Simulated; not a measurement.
# K2H2O4, a composed functional: a self-consistent calculation at fixed positions

Program: an electronic-structure code (development build), plane waves with its own PAW datasets. The cell is a known structure type with other elements put in, then strained and with its atoms displaced. It was generated, and needn't be a real material.

## Input

Lengths are in Å, energies in eV and positions fractional. Keys for the starting density, mixing and convergence are left out.

```yaml
crystal:
  lattice:
    - [-2.87558, 2.793582, 3.249522]
    - [2.874926, -2.918241, 3.352768]
    - [2.813191, 2.855852, -3.353312]
  atoms:
    - { symbol: K, position: [0.998972, 0.992175, 0.00449] }
    - { symbol: K, position: [0.509778, 0.527508, 0.010781] }
    - { symbol: H, position: [0.506122, 0.007593, 0.503327] }
    - { symbol: H, position: [0.019986, 0.498098, 0.508208] }
    - { symbol: O, position: [0.621345, 0.123455, 0.760377] }
    - { symbol: O, position: [0.140968, 0.342134, 0.483976] }
    - { symbol: O, position: [0.351709, 0.845729, 0.196689] }
    - { symbol: O, position: [0.853185, 0.618328, 0.48147] }
kpoints:
  mp_grid: { grid: [4, 4, 5], shift: [0.5, 0.0, 0.0] }
magnetization:
  spin_polarized: false
scf:
  occupations: { method: fermi_dirac }
  lower_state_search: "off"
hamiltonian:
  pseudopotentials: { kind: paw }
  xc: { exchange: { slater: 0.77, pbe: 0.23 }, correlation: lyp }
basis:
  ecutwfc: 420
```

## Result

- Free energy: -5213.0755 eV per cell, -651.6344 eV per atom (its zero depends on the PAW datasets)
- Energy extrapolated to zero smearing: -5212.8888 eV per cell
- Valence electrons: 44
- k-points at the start of the run: 40
- Spin: not polarised

Electrons near each atom are the smooth valence density's integral over a sphere (radii in Å: K 1.40, H 0.66, O 0.95). The spheres may overlap, only waves up to 11 Å⁻¹ are summed, and the values aren't ionic charges.

| Atom | Electrons |
|---|---|
| K 1 | 8.25 |
| K 2 | 8.28 |
| H 3 | 1.08 |
| H 4 | 0.95 |
| O 5 | 5.56 |
| O 6 | 5.52 |
| O 7 | 5.48 |
| O 8 | 5.47 |

Long-wave Fourier components of the smooth valence density, as its integral over the cell times exp(-iG·r), in electrons:

| h k l | d, Å | Re | Im |
|---|---|---|---|
| 0 1 -1 | 4.371 | 0.21 | 1.59 |
| 1 0 -1 | 4.310 | -0.21 | 0.52 |
| 0 1 0 | 4.306 | 0.08 | 1.19 |
| 1 0 0 | 4.213 | -0.43 | -0.07 |
| 1 -1 0 | 4.051 | 2.96 | 0.41 |
| 0 0 1 | 3.963 | 2.94 | -1.34 |
| 1 1 -1 | 3.299 | 30.5 | 0.23 |
| 1 -1 -1 | 2.844 | 6.88 | 1.35 |
| 1 -1 1 | 2.823 | 7.14 | -0.42 |
| 0 2 -1 | 2.592 | 1.21 | -0.92 |
| 1 1 -2 | 2.570 | 1.94 | 0.45 |
| 2 0 -1 | 2.526 | 1.76 | -0.33 |
| 1 1 0 | 2.503 | 1.04 | -1.46 |
| 1 -2 1 | 2.406 | 11.3 | -1.90 |

This state isn't known to be the ground state.
